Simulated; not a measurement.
# Pr4Hg4, a composed functional: a self-consistent calculation at fixed positions

Program: an electronic-structure code (development build), plane waves with its own PAW datasets. The cell is strained, with displaced atoms. It was generated, and needn't be a real material.

## Input

Lengths are in Å, energies in eV and positions fractional. Keys for the starting density, mixing and convergence are left out.

```yaml
crystal:
  lattice:
    - [8.032301, 3.803884, -0.088364]
    - [-0.091587, 7.790942, -0.073731]
    - [-0.025749, -0.036865, 3.798418]
  atoms:
    - { symbol: Pr, position: [0.239962, 0.136949, 0.500163] }
    - { symbol: Pr, position: [0.244601, 0.627493, 0.501756] }
    - { symbol: Pr, position: [0.745605, 0.377582, 0.481302] }
    - { symbol: Pr, position: [0.747396, 0.880343, 0.496627] }
    - { symbol: Hg, position: [0.998455, 0.9979, 0.986638] }
    - { symbol: Hg, position: [0.004724, 0.498055, 0.984678] }
    - { symbol: Hg, position: [0.504811, 0.243496, 0.974207] }
    - { symbol: Hg, position: [0.507633, 0.748042, 0.993439] }
kpoints:
  mp_grid: { grid: [3, 3, 5], shift: [0.5, 0.0, 0.0] }
magnetization:
  spin_polarized: false
scf:
  occupations: { method: fermi_dirac, width: 0.1176 }
  lower_state_search: "off"
hamiltonian:
  pseudopotentials: { kind: paw }
  xc:
    exchange: { pbe: { weight: 1.0, kappa: 0.999, mu: 0.2123 } }
    correlation: pbesol
basis:
  ecutwfc: 420
```

## Result

- Free energy: -83060.8864 eV per cell, -10382.6108 eV per atom (its zero depends on the PAW datasets)
- Energy extrapolated to zero smearing: -83059.5504 eV per cell
- Valence electrons: 132
- k-points at the start of the run: 23
- Spin: not polarised

Electrons near each atom are the smooth valence density's integral over a sphere (radii in Å: Pr 1.40, Hg 1.40). The spheres may overlap, only waves up to 11 Å⁻¹ are summed, and the values aren't ionic charges.

| Atom | Electrons |
|---|---|
| Pr 1 | 10.38 |
| Pr 2 | 10.37 |
| Pr 3 | 10.37 |
| Pr 4 | 10.38 |
| Hg 5 | 18.63 |
| Hg 6 | 18.64 |
| Hg 7 | 18.63 |
| Hg 8 | 18.62 |

Long-wave Fourier components of the smooth valence density, as its integral over the cell times exp(-iG·r), in electrons:

| h k l | d, Å | Re | Im |
|---|---|---|---|
| 1 0 0 | 8.076 | 0.62 | 1.11 |
| 0 1 0 | 7.080 | 0.17 | -0.54 |
| 1 1 0 | 6.952 | -0.86 | 1.20 |
| 1 -1 0 | 4.478 | 0.29 | 1.26 |
| 2 1 0 | 4.381 | 0.79 | 1.46 |
| 2 0 0 | 4.038 | 29.8 | -5.23 |
| 1 2 0 | 3.894 | 29.7 | 1.95 |
| 0 0 1 | 3.798 | 29.4 | 4.74 |
| 0 2 0 | 3.540 | -0.52 | -0.72 |
| 2 2 0 | 3.476 | -0.15 | 0.85 |
| 1 0 -1 | 3.455 | -1.20 | 1.12 |
| 1 0 1 | 3.419 | 0.67 | 0.55 |
| 1 1 -1 | 3.366 | 1.61 | 0.70 |
| 0 1 -1 | 3.363 | -0.59 | 0.19 |

This state isn't known to be the ground state.
